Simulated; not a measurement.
# Co2Mo4O4H8, r2SCAN: a self-consistent calculation at fixed positions

Program: an electronic-structure code (development build), plane waves with its own PAW datasets. The cell is a slab in vacuum. It was generated, and needn't be a real material.

## Input

Lengths are in Å, energies in eV and positions fractional. Keys for the starting density, mixing and convergence are left out.

```yaml
crystal:
  lattice:
    - [5.308255, 0.0, 0.0]
    - [-0.843898, -5.210679, 0.0]
    - [0.0, 0.0, 23.08546728]
  atoms:
    - { symbol: Co, position: [0.058539, 0.056614, 0.48657772] }
    - { symbol: Co, position: [0.132331, 0.122861, 0.63180299] }
    - { symbol: Mo, position: [0.272502, 0.262515, 0.40534503] }
    - { symbol: Mo, position: [0.339653, 0.31813, 0.55008805] }
    - { symbol: Mo, position: [0.784622, 0.788572, 0.42384255] }
    - { symbol: Mo, position: [0.873023, 0.87034, 0.56838595] }
    - { symbol: O, position: [0.812533, 0.288741, 0.4856928] }
    - { symbol: O, position: [0.893783, 0.360459, 0.62796698] }
    - { symbol: O, position: [0.311268, 0.817956, 0.48326305] }
    - { symbol: O, position: [0.374119, 0.881282, 0.63162464] }
    - { symbol: H, position: [0.802605, 0.4174, 0.45810464] }
    - { symbol: H, position: [0.872212, 0.498299, 0.60518618] }
    - { symbol: H, position: [0.643854, 0.255723, 0.36936592] }
    - { symbol: H, position: [0.698131, 0.289456, 0.50883168] }
    - { symbol: H, position: [0.232679, 0.645675, 0.36819701] }
    - { symbol: H, position: [0.309061, 0.689125, 0.51397518] }
    - { symbol: H, position: [0.438781, 0.795411, 0.46044315] }
    - { symbol: H, position: [0.492688, 0.871605, 0.60531171] }
kpoints:
  mp_grid: { grid: [4, 4, 1], shift: [0.5, 0.0, 0.0] }
magnetization:
  spin_polarized: false
scf:
  occupations: { method: fermi_dirac }
  lower_state_search: "off"
hamiltonian:
  pseudopotentials: { kind: paw }
  xc: r2scan
efield:
  axis: 3
  dipole_correction: true
  amplitude: -0.296
basis:
  ecutwfc: 500
```

## Result

- Free energy: -32506.3304 eV per cell, -1805.9072 eV per atom (its zero depends on the PAW datasets)
- Energy extrapolated to zero smearing: -32506.0054 eV per cell
- Valence electrons: 122
- k-points at the start of the run: 8
- Spin: not polarised

Electrons near each atom are the smooth valence density's integral over a sphere (radii in Å: Co 1.39, Mo 1.40, O 0.95, H 0.66). The spheres may overlap, only waves up to 11 Å⁻¹ are summed, and the values aren't ionic charges.

| Atom | Electrons |
|---|---|
| Co 1 | 17.65 |
| Co 2 | 17.02 |
| Mo 3 | 12.20 |
| Mo 4 | 12.42 |
| Mo 5 | 12.29 |
| Mo 6 | 12.49 |
| O 7 | 6.22 |
| O 8 | 5.83 |
| O 9 | 6.10 |
| O 10 | 5.86 |
| H 11 | 1.15 |
| H 12 | 1.21 |
| H 13 | 0.54 |
| H 14 | 1.60 |
| H 15 | 0.53 |
| H 16 | 1.04 |
| H 17 | 1.34 |
| H 18 | 1.34 |

Long-wave Fourier components of the smooth valence density, as its integral over the cell times exp(-iG·r), in electrons:

| h k l | d, Å | Re | Im |
|---|---|---|---|
| 0 0 1 | 23.085 | -105 | 14.0 |
| 0 0 2 | 11.543 | 61.7 | -17.2 |
| 0 0 3 | 7.695 | -15.7 | 6.97 |
| 0 0 4 | 5.771 | -12.7 | 9.73 |
| 1 0 0 | 5.240 | 25.8 | -18.0 |
| 0 1 0 | 5.211 | 29.5 | -18.2 |
| 1 0 1 | 5.110 | -15.9 | 21.7 |
| 1 0 -1 | 5.110 | -28.3 | 5.79 |
| 0 1 1 | 5.083 | -19.5 | 22.7 |
| 0 1 -1 | 5.083 | -31.0 | 5.90 |
| 1 0 2 | 4.771 | 5.08 | -14.3 |
| 1 0 -2 | 4.771 | 21.5 | 6.33 |
| 0 1 2 | 4.749 | 7.32 | -15.8 |
| 0 1 -2 | 4.749 | 23.0 | 5.48 |

This state isn't known to be the ground state.
